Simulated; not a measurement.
# LuBi2O4Br, a composed functional: a self-consistent calculation at fixed positions

Program: an electronic-structure code (development build), plane waves with its own PAW datasets. The cell is a slab in vacuum. It was generated, and needn't be a real material.

## Input

Lengths are in Å, energies in eV and positions fractional. Keys for the starting density, mixing and convergence are left out.

```yaml
crystal:
  lattice:
    - [9.27229, 0.0, 0.0]
    - [-0.021193, -3.797839, 0.0]
    - [0.0, 0.0, 10.962092]
  atoms:
    - { symbol: Lu, position: [0.998347, 0.963968, 0.087429] }
    - { symbol: Bi, position: [0.699087, 0.44721, 0.241466] }
    - { symbol: Bi, position: [0.254706, 0.572862, 0.265026] }
    - { symbol: O, position: [0.842816, 0.985802, 0.258094] }
    - { symbol: O, position: [0.84852, 0.426646, 0.110375] }
    - { symbol: O, position: [0.158419, 0.983787, 0.270677] }
    - { symbol: O, position: [0.159916, 0.444079, 0.085648] }
    - { symbol: Br, position: [0.502672, 0.995621, 0.091857] }
kpoints:
  mp_grid: { grid: [2, 5, 1], shift: [0.5, 0.0, 0.0] }
magnetization:
  spin_polarized: false
scf:
  occupations: { method: fermi_dirac }
  lower_state_search: "off"
hamiltonian:
  pseudopotentials: { kind: paw }
  xc: { exchange: { rpbe: 0.25, slater: 0.75 }, correlation: pbesol }
basis:
  ecutwfc: 420
```

## Result

- Free energy: -43638.7350 eV per cell, -5454.8419 eV per atom (its zero depends on the PAW datasets)
- Energy extrapolated to zero smearing: -43638.7349 eV per cell
- Valence electrons: 86
- k-points at the start of the run: 5
- Spin: not polarised

Electrons near each atom are the smooth valence density's integral over a sphere (radii in Å: Lu 1.40, Bi 1.40, O 0.95, Br 1.40). The spheres may overlap, only waves up to 11 Å⁻¹ are summed, and the values aren't ionic charges.

| Atom | Electrons |
|---|---|
| Lu 1 | 22.76 |
| Bi 2 | 12.83 |
| Bi 3 | 13.18 |
| O 4 | 5.53 |
| O 5 | 5.65 |
| O 6 | 5.76 |
| O 7 | 5.53 |
| Br 8 | 5.98 |

Long-wave Fourier components of the smooth valence density, as its integral over the cell times exp(-iG·r), in electrons:

| h k l | d, Å | Re | Im |
|---|---|---|---|
| 0 0 1 | 10.962 | 34.1 | -62.9 |
| 1 0 0 | 9.272 | 25.5 | -0.47 |
| 1 0 1 | 7.079 | 18.8 | -12.5 |
| 1 0 -1 | 7.079 | 18.5 | 16.3 |
| 0 0 2 | 5.481 | -18.7 | -31.9 |
| 1 0 2 | 4.718 | 11.8 | -19.4 |
| 1 0 -2 | 4.718 | 2.91 | 17.4 |
| 2 0 0 | 4.636 | -2.66 | -5.24 |
| 2 0 1 | 4.270 | 13.9 | 11.9 |
| 2 0 -1 | 4.270 | 22.9 | -12.2 |
| 0 1 0 | 3.798 | 5.74 | 2.41 |
| 0 0 3 | 3.654 | -0.83 | -4.43 |
| 0 1 1 | 3.589 | 12.4 | 0.44 |
| 0 1 -1 | 3.589 | 8.58 | -0.78 |

This state isn't known to be the ground state.
